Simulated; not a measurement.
# AgNMn3, HSE06: a self-consistent calculation at fixed positions

Program: an electronic-structure code (development build), plane waves with its own PAW datasets. The cell is strained, with displaced atoms. It was generated, and needn't be a real material.

## Input

Lengths are in Å, energies in eV and positions fractional. Keys for the starting density, mixing and convergence are left out.

```yaml
crystal:
  lattice:
    - [4.13243, 0.070164, 0.039953]
    - [0.070164, 4.19636, -0.022903]
    - [0.039953, -0.022903, 4.098368]
  atoms:
    - { symbol: Ag, position: [0.942278, 0.015786, 0.992623] }
    - { symbol: "N", position: [0.512235, 0.50619, 0.481013] }
    - { symbol: Mn, position: [0.991052, 0.460589, 0.528479], spin: 4.5 }
    - { symbol: Mn, position: [0.492685, 0.961422, 0.466814], spin: 4.5 }
    - { symbol: Mn, position: [0.533504, 0.486614, 0.994022], spin: 4.5 }
kpoints:
  mp_grid: { grid: [3, 3, 3], shift: [0, 0, 0] }
magnetization:
  spin_polarized: true
scf:
  occupations: { method: fermi_dirac }
hamiltonian:
  pseudopotentials: { kind: paw }
  xc: hse06
basis:
  ecutwfc: 420
```

## Result

The hybrid ran on the mesh above. Its free energy and density were then corrected to a 4×4×5 mesh, by adding the change that a PBE run showed between the two meshes.

- Free energy: -19672.4474 eV per cell, -3934.4895 eV per atom (its zero depends on the PAW datasets)
- Valence electrons: 69
- k-points at the start of the run: 14
- Spin: collinear
- Total spin moment of the cell: about 4.3 μB

Electrons near each atom are the smooth valence density's integral over a sphere (radii in Å: Ag 1.40, N 1.02, Mn 1.40). The spheres may overlap, only waves up to 11 Å⁻¹ are summed, and the values aren't ionic charges. The spin moments are the program's own, from other spheres that don't overlap.

| Atom | Electrons | Spin moment, μB |
|---|---|---|
| Ag 1 | 18.28 | 0.02 |
| N 2 | 5.05 | -0.06 |
| Mn 3 | 14.35 | 3.70 |
| Mn 4 | 14.40 | 3.59 |
| Mn 5 | 14.46 | -3.60 |

Long-wave Fourier components of the smooth valence density, as its integral over the cell times exp(-iG·r), in electrons:

| h k l | d, Å | Re | Im |
|---|---|---|---|
| 0 1 0 | 4.194 | -0.98 | -2.43 |
| 1 0 0 | 4.130 | -1.68 | 8.39 |
| 0 0 1 | 4.098 | -0.47 | 0.32 |
| 1 1 0 | 2.994 | 6.07 | -4.48 |
| 0 1 -1 | 2.948 | 4.53 | 1.03 |
| 1 0 1 | 2.938 | 4.45 | 10.7 |
| 0 1 1 | 2.914 | 6.59 | -5.39 |
| 1 -1 0 | 2.894 | 4.17 | 6.36 |
| 1 0 -1 | 2.881 | 5.26 | 1.66 |
| 1 1 1 | 2.424 | 32.7 | 7.76 |
| 1 1 -1 | 2.410 | 32.9 | 6.29 |
| 1 -1 1 | 2.389 | 31.8 | -0.53 |
| 1 -1 -1 | 2.340 | 31.4 | -1.85 |
| 0 2 0 | 2.097 | 32.7 | 6.83 |

This state isn't known to be the ground state.
